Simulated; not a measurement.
# ZrAs, PBE: a self-consistent calculation at fixed positions

Program: an electronic-structure code (development build), plane waves with its own PAW datasets. The cell is a known structure type with other elements put in, at an estimated volume. It was generated, and needn't be a real material.

## Input

Lengths are in Å, energies in eV and positions fractional. Keys for the starting density, mixing and convergence are left out.

```yaml
crystal:
  lattice:
    - [0.0, 2.690652, 2.690652]
    - [2.690652, 0.0, 2.690652]
    - [2.690652, 2.690652, 0.0]
  atoms:
    - { symbol: Zr, position: [0.0, 0.0, 0.0] }
    - { symbol: As, position: [0.5, 0.5, 0.5] }
kpoints:
  mp_grid: { grid: [6, 6, 6], shift: [0.0, 0.0, 0.0] }
magnetization:
  spin_polarized: false
scf:
  occupations: { method: fermi_dirac }
  lower_state_search: "off"
hamiltonian:
  pseudopotentials: { kind: paw }
  xc: pbe
basis:
  ecutwfc: 420
```

## Result

- Free energy: -9042.1496 eV per cell, -4521.0748 eV per atom (its zero depends on the PAW datasets)
- Energy extrapolated to zero smearing: -9042.1287 eV per cell
- Valence electrons: 27
- k-points at the start of the run: 16
- Spin: not polarised

Electrons near each atom are the smooth valence density's integral over a sphere (radii in Å: Zr 1.40, As 1.40). The spheres may overlap, only waves up to 11 Å⁻¹ are summed, and the values aren't ionic charges.

| Atom | Electrons |
|---|---|
| Zr 1 | 10.14 |
| As 2 | 14.49 |

Long-wave Fourier components of the smooth valence density, as the integral over the cell of the density times exp(-iG·r), in electrons:

| h k l | d, Å | Re | Im |
|---|---|---|---|
| 0 0 1 | 3.107 | -4.20 | 0.00 |
| 0 1 0 | 3.107 | -4.20 | 0.00 |
| 1 0 0 | 3.107 | -4.20 | 0.00 |
| 1 1 1 | 3.107 | -4.20 | 0.00 |
| 0 1 1 | 2.691 | 14.5 | 0.00 |
| 1 0 1 | 2.691 | 14.5 | 0.00 |
| 1 1 0 | 2.691 | 14.5 | 0.00 |
| 0 1 -1 | 1.903 | 9.60 | 0.00 |
| 1 0 -1 | 1.903 | 9.60 | 0.00 |
| 1 1 2 | 1.903 | 9.60 | 0.00 |
| 1 2 1 | 1.903 | 9.60 | 0.00 |
| 1 -1 0 | 1.903 | 9.60 | 0.00 |
| 2 1 1 | 1.903 | 9.60 | 0.00 |
| 0 1 2 | 1.623 | -3.69 | 0.00 |

This state isn't known to be the ground state.
